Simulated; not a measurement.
# Li2SnTl, r2SCAN: a self-consistent calculation at fixed positions

Program: an electronic-structure code (development build), plane waves with its own PAW datasets. The cell is a known structure type with other elements put in, then strained and with its atoms displaced. It was generated, and needn't be a real material.

## Input

Lengths are in Å, energies in eV and positions fractional. Keys for the starting density, mixing and convergence are left out.

```yaml
crystal:
  lattice:
    - [0.01759, 3.569319, 3.585564]
    - [3.611878, 0.008076, 3.595078]
    - [3.630813, 3.597769, -0.010859]
  atoms:
    - { symbol: Li, position: [0.242155, 0.275197, 0.262906] }
    - { symbol: Li, position: [0.759047, 0.740076, 0.733572] }
    - { symbol: Sn, position: [0.025216, 0.981163, 0.995279] }
    - { symbol: Tl, position: [0.444984, 0.508109, 0.519775] }
kpoints:
  mp_grid: { grid: [4, 4, 4], shift: [0.0, 0.0, 0.5] }
magnetization:
  spin_polarized: false
scf:
  occupations: { method: fermi_dirac }
  lower_state_search: "off"
hamiltonian:
  pseudopotentials: { kind: paw }
  xc: r2scan
basis:
  ecutwfc: 500
```

## Result

- Free energy: -17908.4416 eV per cell, -4477.1104 eV per atom (its zero depends on the PAW datasets)
- Energy extrapolated to zero smearing: -17908.4072 eV per cell
- Valence electrons: 33
- k-points at the start of the run: 32
- Spin: not polarised

Electrons near each atom are the smooth valence density's integral over a sphere (radii in Å: Li 1.40, Sn 1.40, Tl 1.40). The spheres may overlap, only waves up to 11 Å⁻¹ are summed, and the values aren't ionic charges.

| Atom | Electrons |
|---|---|
| Li 1 | 2.52 |
| Li 2 | 2.52 |
| Sn 3 | 12.16 |
| Tl 4 | 11.27 |

Long-wave Fourier components of the smooth valence density, as its integral over the cell times exp(-iG·r), in electrons:

| h k l | d, Å | Re | Im |
|---|---|---|---|
| 0 0 1 | 4.175 | 0.81 | 1.43 |
| 1 1 1 | 4.158 | 1.95 | -1.68 |
| 0 1 0 | 4.145 | 0.60 | 1.70 |
| 1 0 0 | 4.131 | 1.79 | -4.69 |
| 0 1 1 | 3.612 | 13.5 | 0.11 |
| 1 1 0 | 3.596 | 13.3 | 2.23 |
| 1 0 1 | 3.579 | 13.3 | 0.56 |
| 1 1 2 | 2.556 | 15.8 | 0.30 |
| 1 0 -1 | 2.549 | 15.1 | 1.22 |
| 1 2 1 | 2.548 | 15.6 | 1.13 |
| 0 1 -1 | 2.544 | 15.8 | 0.82 |
| 1 -1 0 | 2.530 | 15.0 | 0.44 |
| 2 1 1 | 2.530 | 14.9 | 1.44 |
| 0 1 2 | 2.183 | 2.36 | 2.31 |

This state isn't known to be the ground state.
